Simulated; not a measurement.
# OCCl4, r2SCAN: a self-consistent calculation at fixed positions

Program: an electronic-structure code (development build), plane waves with its own PAW datasets. The system is an isolated atom, molecule or cluster in a periodic box.

## Input

Lengths are in Å, energies in eV and positions fractional. Keys for the starting density, mixing and convergence are left out.

```yaml
crystal:
  lattice:
    - [12.177867, 0.0, 0.0]
    - [0.0, 11.839313, 0.0]
    - [0.0, 0.0, 12.110491]
  atoms:
    - { symbol: O, position: [0.451207357, 0.524306026, 0.423924003] }
    - { symbol: C, position: [0.534507405, 0.486382249, 0.50608967] }
    - { symbol: Cl, position: [0.379654959, 0.39823772, 0.381767155] }
    - { symbol: Cl, position: [0.599212985, 0.609488504, 0.563300407] }
    - { symbol: Cl, position: [0.447776193, 0.423332159, 0.618232845] }
    - { symbol: Cl, position: [0.620345041, 0.390511496, 0.461440111] }
kpoints:
  mp_grid: { grid: [1, 1, 1], shift: [0.0, 0.0, 0.0] }
magnetization:
  spin_polarized: false
scf:
  occupations: { method: fermi_dirac }
  lower_state_search: "off"
hamiltonian:
  pseudopotentials: { kind: paw }
  xc: r2scan
basis:
  ecutwfc: 500
```

## Result

- Free energy: -5152.2221 eV per cell, -858.7037 eV per atom (its zero depends on the PAW datasets)
- Energy extrapolated to zero smearing: -5152.2221 eV per cell
- Valence electrons: 38
- k-points at the start of the run: 1
- Spin: not polarised

Electrons near each atom are the smooth valence density's integral over a sphere (radii in Å: O 0.95, C 1.06, Cl 1.28). The spheres may overlap, only waves up to 11 Å⁻¹ are summed, and the values aren't ionic charges.

| Atom | Electrons |
|---|---|
| O 1 | 5.65 |
| C 2 | 4.34 |
| Cl 3 | 6.18 |
| Cl 4 | 6.30 |
| Cl 5 | 6.27 |
| Cl 6 | 6.52 |

Long-wave Fourier components of the smooth valence density, as the integral over the cell of the density times exp(-iG·r), in electrons:

| h k l | d, Å | Re | Im |
|---|---|---|---|
| 1 0 0 | 12.178 | -30.9 | 0.72 |
| 0 0 1 | 12.111 | -31.5 | -1.52 |
| 0 1 0 | 11.839 | -31.2 | -6.45 |
| 1 0 1 | 8.587 | 22.8 | -1.60 |
| 1 0 -1 | 8.587 | 28.4 | -2.62 |
| 1 1 0 | 8.489 | 22.9 | 4.76 |
| 1 -1 0 | 8.489 | 28.5 | -4.64 |
| 0 1 1 | 8.466 | 23.3 | 6.03 |
| 0 1 -1 | 8.466 | 28.5 | 3.32 |
| 1 1 1 | 6.951 | -16.0 | -3.29 |
| 1 1 -1 | 6.951 | -23.2 | -1.08 |
| 1 -1 1 | 6.951 | -22.3 | 4.43 |
| 1 -1 -1 | 6.951 | -23.8 | 4.48 |
| 2 0 0 | 6.089 | 14.9 | -0.13 |

This state isn't known to be the ground state.
